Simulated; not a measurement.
# Nb3Ge6, r2SCAN: a self-consistent calculation at fixed positions

Program: an electronic-structure code (development build), plane waves with its own PAW datasets. The cell is a slab in vacuum. It was generated, and needn't be a real material.

## Input

Lengths are in Å, energies in eV and positions fractional. Keys for the starting density, mixing and convergence are left out.

```yaml
crystal:
  lattice:
    - [6.806964, 0.0, 0.0]
    - [0.105713, -5.177663, 0.0]
    - [0.0, 0.0, 16.013494]
  atoms:
    - { symbol: Nb, position: [0.53003, 0.929576, 0.190342] }
    - { symbol: Nb, position: [0.896182, 0.287891, 0.201071] }
    - { symbol: Nb, position: [0.182948, 0.647638, 0.077827] }
    - { symbol: Ge, position: [0.484266, 0.347006, 0.103922] }
    - { symbol: Ge, position: [0.819858, 0.380368, 0.026052] }
    - { symbol: Ge, position: [0.182423, 0.617823, 0.251512] }
    - { symbol: Ge, position: [0.497672, 0.927563, 0.02372] }
    - { symbol: Ge, position: [0.808679, 0.845594, 0.102108] }
    - { symbol: Ge, position: [0.191753, 0.167836, 0.134179] }
kpoints:
  mp_grid: { grid: [3, 4, 1], shift: [0.5, 0.5, 0.0] }
magnetization:
  spin_polarized: false
scf:
  occupations: { method: fermi_dirac }
  lower_state_search: "off"
hamiltonian:
  pseudopotentials: { kind: paw }
  xc: r2scan
basis:
  ecutwfc: 500
```

## Result

- Free energy: -39499.8179 eV per cell, -4388.8687 eV per atom (its zero depends on the PAW datasets)
- Energy extrapolated to zero smearing: -39499.6685 eV per cell
- Valence electrons: 123
- k-points at the start of the run: 6
- Spin: not polarised

Electrons near each atom are the smooth valence density's integral over a sphere (radii in Å: Nb 1.40, Ge 1.40). The spheres may overlap, only waves up to 11 Å⁻¹ are summed, and the values aren't ionic charges.

| Atom | Electrons |
|---|---|
| Nb 1 | 11.34 |
| Nb 2 | 11.20 |
| Nb 3 | 11.24 |
| Ge 4 | 13.33 |
| Ge 5 | 12.73 |
| Ge 6 | 12.69 |
| Ge 7 | 12.97 |
| Ge 8 | 13.20 |
| Ge 9 | 13.44 |

Long-wave Fourier components of the smooth valence density, as the integral over the cell of the density times exp(-iG·r), in electrons:

| h k l | d, Å | Re | Im |
|---|---|---|---|
| 0 0 1 | 16.014 | 77.8 | -74.6 |
| 0 0 2 | 8.007 | 5.95 | -70.5 |
| 1 0 0 | 6.806 | -3.17 | -2.95 |
| 1 0 1 | 6.263 | -16.8 | 2.74 |
| 1 0 -1 | 6.263 | 0.78 | 8.96 |
| 0 0 3 | 5.338 | -13.6 | -28.4 |
| 1 0 2 | 5.186 | -11.8 | 17.8 |
| 1 0 -2 | 5.186 | -10.5 | 10.1 |
| 0 1 0 | 5.178 | -0.29 | -2.62 |
| 0 1 1 | 4.926 | 1.69 | -3.06 |
| 0 1 -1 | 4.926 | 5.18 | -5.26 |
| 0 1 2 | 4.348 | -4.96 | -6.35 |
| 0 1 -2 | 4.348 | 10.0 | 5.45 |
| 1 0 3 | 4.200 | 1.93 | 15.6 |

This state isn't known to be the ground state.
